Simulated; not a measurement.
# K3, r2SCAN: a self-consistent calculation at fixed positions

Program: an electronic-structure code (development build), plane waves with its own PAW datasets. The system is an isolated atom, molecule or cluster in a periodic box.

## Input

Lengths are in Å, energies in eV and positions fractional. Keys for the starting density, mixing and convergence are left out.

```yaml
crystal:
  lattice:
    - [10.30582, 0.0, 0.0]
    - [0.0, 12.970452, 0.0]
    - [0.0, 0.0, 12.665866]
  atoms:
    - { symbol: K, position: [0.500653906, 0.500136681, 0.499999698], spin: 0.3333 }
    - { symbol: K, position: [0.618698916, 0.699111474, 0.316796496], spin: 0.3333 }
    - { symbol: K, position: [0.381301084, 0.300888526, 0.683203504], spin: 0.3333 }
kpoints:
  mp_grid: { grid: [1, 1, 1], shift: [0.0, 0.0, 0.0] }
magnetization:
  spin_polarized: true
scf:
  occupations: { method: fermi_dirac }
hamiltonian:
  pseudopotentials: { kind: paw }
  xc: r2scan
basis:
  ecutwfc: 500
```

## Result

- Free energy: -4625.4697 eV per cell, -1541.8232 eV per atom (its zero depends on the PAW datasets)
- Energy extrapolated to zero smearing: -4625.4623 eV per cell
- Valence electrons: 27
- k-points at the start of the run: 1
- Spin: collinear
- Total spin moment of the cell: about 1.0 μB

Electrons near each atom are the smooth valence density's integral over a sphere (radii in Å: K 1.40). The spheres may overlap, only waves up to 11 Å⁻¹ are summed, and the values aren't ionic charges. The spin moments are the program's own, from other spheres that don't overlap.

| Atom | Electrons | Spin moment, μB |
|---|---|---|
| K 1 | 7.81 | -0.01 |
| K 2 | 7.80 | 0.10 |
| K 3 | 7.80 | 0.10 |

Long-wave Fourier components of the smooth valence density, as its integral over the cell times exp(-iG·r), in electrons:

| h k l | d, Å | Re | Im |
|---|---|---|---|
| 0 1 0 | 12.970 | -14.1 | 0.01 |
| 0 0 1 | 12.666 | -15.6 | 0.00 |
| 1 0 0 | 10.306 | -20.5 | 0.03 |
| 0 1 1 | 9.062 | 24.3 | -0.01 |
| 0 1 -1 | 9.062 | -3.70 | -0.01 |
| 1 1 0 | 8.069 | 1.57 | -0.04 |
| 1 -1 0 | 8.069 | 21.8 | -0.03 |
| 1 0 1 | 7.994 | 22.5 | -0.03 |
| 1 0 -1 | 7.994 | 3.04 | -0.03 |
| 1 1 1 | 6.805 | -17.8 | 0.04 |
| 1 1 -1 | 6.805 | 7.62 | 0.04 |
| 1 -1 1 | 6.805 | -6.41 | 0.02 |
| 1 -1 -1 | 6.805 | -19.8 | 0.02 |
| 0 2 0 | 6.485 | -4.47 | -0.01 |

This state isn't known to be the ground state.
